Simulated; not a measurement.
# Na4I2Cl2, a composed functional: a self-consistent calculation at fixed positions

Program: an electronic-structure code (development build), plane waves with its own PAW datasets. The cell is a known structure type with other elements put in, at an estimated volume. It was generated, and needn't be a real material.

## Input

Lengths are in Å, energies in eV and positions fractional. Keys for the starting density, mixing and convergence are left out.

```yaml
crystal:
  lattice:
    - [7.122618, 0.0, 0.0]
    - [0.0, 4.368053, 0.0]
    - [3.9e-05, 0.0, 7.364591]
  atoms:
    - { symbol: Na, position: [0.53302, 0.0, 0.74363] }
    - { symbol: Na, position: [0.99824, 0.5, 0.75634] }
    - { symbol: Na, position: [0.53302, 0.0, 0.25638] }
    - { symbol: Na, position: [0.99824, 0.5, 0.24366] }
    - { symbol: I, position: [0.17386, 0.0, 0.5] }
    - { symbol: I, position: [0.357, 0.5, 0.0] }
    - { symbol: Cl, position: [0.68091, 0.5, 0.5] }
    - { symbol: Cl, position: [0.85072, 0.0, 0.0] }
kpoints:
  mp_grid: { grid: [3, 4, 3], shift: [0.5, 0.0, 0.5] }
magnetization:
  spin_polarized: false
scf:
  occupations: { method: fermi_dirac }
  lower_state_search: "off"
hamiltonian:
  pseudopotentials: { kind: paw }
  xc:
    exchange: { pbe: { weight: 1.0, kappa: 0.654, mu: 0.1426 } }
    correlation: pbe
basis:
  ecutwfc: 420
```

## Result

- Free energy: -22917.2098 eV per cell, -2864.6512 eV per atom (its zero depends on the PAW datasets)
- Energy extrapolated to zero smearing: -22917.2098 eV per cell
- Valence electrons: 84
- k-points at the start of the run: 15
- Spin: not polarised

Electrons near each atom are the smooth valence density's integral over a sphere (radii in Å: Na 1.40, I 1.40, Cl 1.28). The spheres may overlap, only waves up to 11 Å⁻¹ are summed, and the values aren't ionic charges.

| Atom | Electrons |
|---|---|
| Na 1 | 8.20 |
| Na 2 | 8.20 |
| Na 3 | 8.20 |
| Na 4 | 8.20 |
| I 5 | 15.15 |
| I 6 | 15.15 |
| Cl 7 | 6.18 |
| Cl 8 | 6.18 |

Long-wave Fourier components of the smooth valence density, as its integral over the cell times exp(-iG·r), in electrons:

| h k l | d, Å | Re | Im |
|---|---|---|---|
| 1 0 0 | 7.123 | -1.07 | -11.3 |
| 1 0 1 | 5.120 | -8.25 | 0.79 |
| 1 0 -1 | 5.120 | -8.25 | 0.79 |
| 0 1 1 | 3.757 | -15.9 | 0.00 |
| 0 1 -1 | 3.757 | -15.9 | 0.00 |
| 1 1 0 | 3.724 | -10.7 | 1.07 |
| 1 -1 0 | 3.724 | -10.7 | 1.07 |
| 0 0 2 | 3.682 | 4.40 | 0.00 |
| 2 0 0 | 3.561 | 13.6 | -2.73 |
| 1 1 1 | 3.323 | 2.47 | 25.2 |
| 1 -1 1 | 3.323 | 2.47 | 25.2 |
| 1 1 -1 | 3.323 | 2.47 | 25.2 |
| 1 -1 -1 | 3.323 | 2.47 | 25.2 |
| 1 0 2 | 3.271 | -1.38 | -14.3 |

This state isn't known to be the ground state.
